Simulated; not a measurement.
# Ir3WB2, a composed functional: a self-consistent calculation at fixed positions

Program: an electronic-structure code (development build), plane waves with its own PAW datasets. The cell is a known structure type with other elements put in, at an estimated volume. It was generated, and needn't be a real material.

## Input

Lengths are in Å, energies in eV and positions fractional. Keys for the starting density, mixing and convergence are left out.

```yaml
crystal:
  lattice:
    - [2.5870703, 4.48093513, 0.0]
    - [-2.5870703, 4.48093513, 0.0]
    - [0.0, 0.0, 2.91368828]
  atoms:
    - { symbol: Ir, position: [0.5, 0.5, 0.5] }
    - { symbol: Ir, position: [0.5, 0.0, 0.5] }
    - { symbol: Ir, position: [0.0, 0.5, 0.5] }
    - { symbol: W, position: [0.0, 0.0, 0.0] }
    - { symbol: B, position: [0.3333, 0.3334, 0.0] }
    - { symbol: B, position: [0.6666, 0.6667, 0.0] }
kpoints:
  mp_grid: { grid: [4, 4, 6], shift: [0.0, 0.0, 0.5] }
magnetization:
  spin_polarized: false
scf:
  occupations: { method: fermi_dirac }
  lower_state_search: "off"
hamiltonian:
  pseudopotentials: { kind: paw }
  xc: { exchange: rpw86, correlation: pbe }
basis:
  ecutwfc: 420
```

## Result

- Free energy: -46808.8824 eV per cell, -7801.4804 eV per atom (its zero depends on the PAW datasets)
- Energy extrapolated to zero smearing: -46808.8278 eV per cell
- Valence electrons: 71
- k-points at the start of the run: 21
- Spin: not polarised

Electrons near each atom are the smooth valence density's integral over a sphere (radii in Å: Ir 1.40, W 1.40, B 1.15). The spheres may overlap, only waves up to 11 Å⁻¹ are summed, and the values aren't ionic charges.

| Atom | Electrons |
|---|---|
| Ir 1 | 16.85 |
| Ir 2 | 16.85 |
| Ir 3 | 16.85 |
| W 4 | 12.24 |
| B 5 | 3.84 |
| B 6 | 3.84 |

Long-wave Fourier components of the smooth valence density, as its integral over the cell times exp(-iG·r), in electrons:

| h k l | d, Å | Re | Im |
|---|---|---|---|
| 0 1 0 | 4.481 | -5.03 | 0.00 |
| 1 0 0 | 4.481 | -5.03 | 0.00 |
| 1 1 0 | 4.481 | -5.03 | 0.00 |
| 0 0 1 | 2.914 | -19.3 | 0.00 |
| 1 -1 0 | 2.587 | -0.26 | 0.00 |
| 1 2 0 | 2.587 | -0.26 | 0.00 |
| 2 1 0 | 2.587 | -0.26 | 0.00 |
| 0 1 1 | 2.443 | 12.2 | 0.00 |
| 0 1 -1 | 2.443 | 12.2 | 0.00 |
| 1 0 1 | 2.443 | 12.2 | 0.00 |
| 1 0 -1 | 2.443 | 12.2 | 0.00 |
| 1 1 1 | 2.443 | 12.2 | 0.00 |
| 1 1 -1 | 2.443 | 12.2 | 0.00 |
| 0 2 0 | 2.240 | 24.8 | 0.00 |

This state isn't known to be the ground state.
